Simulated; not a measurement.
# Cs4Sn2H4, r2SCAN: a self-consistent calculation at fixed positions

Program: an electronic-structure code (development build), plane waves with its own PAW datasets. The cell is a known structure type with other elements put in, at an estimated volume. It was generated, and needn't be a real material.

## Input

Lengths are in Å, energies in eV and positions fractional. Keys for the starting density, mixing and convergence are left out.

```yaml
crystal:
  lattice:
    - [0.0, 0.0, 6.569243]
    - [6.924018, -3.653096, 3.284621]
    - [6.924018, 3.653096, -3.284621]
  atoms:
    - { symbol: Cs, position: [0.34, 0.0129, 0.6929] }
    - { symbol: Cs, position: [0.66, 0.9871, 0.3071] }
    - { symbol: Cs, position: [0.16, 0.6929, 0.0129] }
    - { symbol: Cs, position: [0.84, 0.3071, 0.9871] }
    - { symbol: Sn, position: [0.25, 0.5, 0.5] }
    - { symbol: Sn, position: [0.75, 0.5, 0.5] }
    - { symbol: H, position: [0.3252, 0.773, 0.4234] }
    - { symbol: H, position: [0.6748, 0.227, 0.5766] }
    - { symbol: H, position: [0.1748, 0.4234, 0.773] }
    - { symbol: H, position: [0.8252, 0.5766, 0.227] }
kpoints:
  mp_grid: { grid: [4, 3, 3], shift: [0.0, 0.5, 0.5] }
magnetization:
  spin_polarized: false
scf:
  occupations: { method: fermi_dirac }
  lower_state_search: "off"
hamiltonian:
  pseudopotentials: { kind: paw }
  xc: r2scan
total_charge: -1
basis:
  ecutwfc: 500
```

## Result

- Free energy: -34875.5939 eV per cell, -3487.5594 eV per atom (its zero depends on the PAW datasets)
- Energy extrapolated to zero smearing: -34875.5253 eV per cell
- Valence electrons: 69
- k-points at the start of the run: 14
- Spin: not polarised

Electrons near each atom are the smooth valence density's integral over a sphere (radii in Å: Cs 1.40, Sn 1.40, H 0.66). The spheres may overlap, only waves up to 11 Å⁻¹ are summed, and the values aren't ionic charges.

| Atom | Electrons |
|---|---|
| Cs 1 | 6.71 |
| Cs 2 | 6.71 |
| Cs 3 | 6.71 |
| Cs 4 | 6.71 |
| Sn 5 | 12.19 |
| Sn 6 | 12.19 |
| H 7 | 0.55 |
| H 8 | 0.55 |
| H 9 | 0.55 |
| H 10 | 0.55 |

Long-wave Fourier components of the smooth valence density, as its integral over the cell times exp(-iG·r), in electrons:

| h k l | d, Å | Re | Im |
|---|---|---|---|
| 0 1 1 | 6.924 | 18.7 | 0.00 |
| 0 0 1 | 6.462 | -17.4 | 0.00 |
| 0 1 0 | 6.462 | -17.4 | 0.00 |
| 1 1 1 | 3.992 | 11.8 | 0.00 |
| 1 0 -2 | 3.992 | 11.8 | 0.00 |
| 1 -1 -1 | 3.992 | -11.8 | 0.00 |
| 1 2 0 | 3.992 | -11.8 | 0.00 |
| 0 1 2 | 3.902 | -28.3 | 0.00 |
| 0 2 1 | 3.902 | -28.3 | 0.00 |
| 0 1 -1 | 3.653 | 9.46 | 0.00 |
| 0 2 2 | 3.462 | 2.22 | 0.00 |
| 2 1 -1 | 3.285 | -0.50 | 0.00 |
| 0 0 2 | 3.231 | 18.0 | 0.00 |
| 0 2 0 | 3.231 | 18.0 | 0.00 |

This state isn't known to be the ground state.
